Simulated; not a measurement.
# Y3Ga3Mg3, PBE: a self-consistent calculation at fixed positions

Program: an electronic-structure code (development build), plane waves with its own PAW datasets. The cell is strained, with displaced atoms. It was generated, and needn't be a real material.

## Input

Lengths are in Å, energies in eV and positions fractional. Keys for the starting density, mixing and convergence are left out.

```yaml
crystal:
  lattice:
    - [3.685129, 6.254024, 0.016003]
    - [-3.645543, 6.231169, -0.013359]
    - [0.017856, 0.000929, 4.549956]
  atoms:
    - { symbol: "Y", position: [0.58884, 0.422757, 0.520503] }
    - { symbol: "Y", position: [0.422935, 0.028419, 0.489138] }
    - { symbol: "Y", position: [0.982581, 0.568305, 0.496383] }
    - { symbol: Ga, position: [0.323502, 0.373044, 0.010502] }
    - { symbol: Ga, position: [0.703582, 0.652007, 0.999619] }
    - { symbol: Ga, position: [0.998117, 0.02786, 0.532099] }
    - { symbol: Mg, position: [0.253218, 0.748848, 0.99357] }
    - { symbol: Mg, position: [0.749147, 0.997709, 0.985459] }
    - { symbol: Mg, position: [0.987924, 0.257936, 0.005316] }
kpoints:
  mp_grid: { grid: [3, 3, 4], shift: [0.0, 0.0, 0.5] }
magnetization:
  spin_polarized: false
scf:
  occupations: { method: fermi_dirac }
  lower_state_search: "off"
hamiltonian:
  pseudopotentials: { kind: paw }
  xc: pbe
basis:
  ecutwfc: 420
```

## Result

- Free energy: -28670.4085 eV per cell, -3185.6009 eV per atom (its zero depends on the PAW datasets)
- Energy extrapolated to zero smearing: -28670.3664 eV per cell
- Valence electrons: 102
- k-points at the start of the run: 18
- Spin: not polarised

Electrons near each atom are the smooth valence density's integral over a sphere (radii in Å: Y 1.40, Ga 1.40, Mg 1.40). The spheres may overlap, only waves up to 11 Å⁻¹ are summed, and the values aren't ionic charges.

| Atom | Electrons |
|---|---|
| Y 1 | 8.84 |
| Y 2 | 8.79 |
| Y 3 | 8.86 |
| Ga 4 | 12.10 |
| Ga 5 | 12.16 |
| Ga 6 | 12.02 |
| Mg 7 | 8.99 |
| Mg 8 | 9.00 |
| Mg 9 | 9.09 |

Long-wave Fourier components of the smooth valence density, as its integral over the cell times exp(-iG·r), in electrons:

| h k l | d, Å | Re | Im |
|---|---|---|---|
| 1 0 0 | 6.339 | 5.26 | 3.15 |
| 0 1 0 | 6.304 | -2.30 | -2.79 |
| 1 1 0 | 6.242 | 1.40 | -0.72 |
| 0 0 1 | 4.550 | 13.5 | 2.61 |
| 1 0 1 | 3.709 | -6.78 | 1.58 |
| 0 1 -1 | 3.701 | -9.84 | 2.19 |
| 1 0 -1 | 3.684 | -3.47 | -1.59 |
| 0 1 1 | 3.678 | -10.5 | 6.45 |
| 1 1 1 | 3.678 | -5.73 | 7.31 |
| 1 1 -1 | 3.676 | -5.73 | -0.49 |
| 1 -1 0 | 3.665 | 13.2 | 4.62 |
| 2 1 0 | 3.629 | 15.3 | -12.5 |
| 1 2 0 | 3.609 | 13.4 | -0.18 |
| 2 0 0 | 3.169 | -0.65 | 4.67 |

This state isn't known to be the ground state.
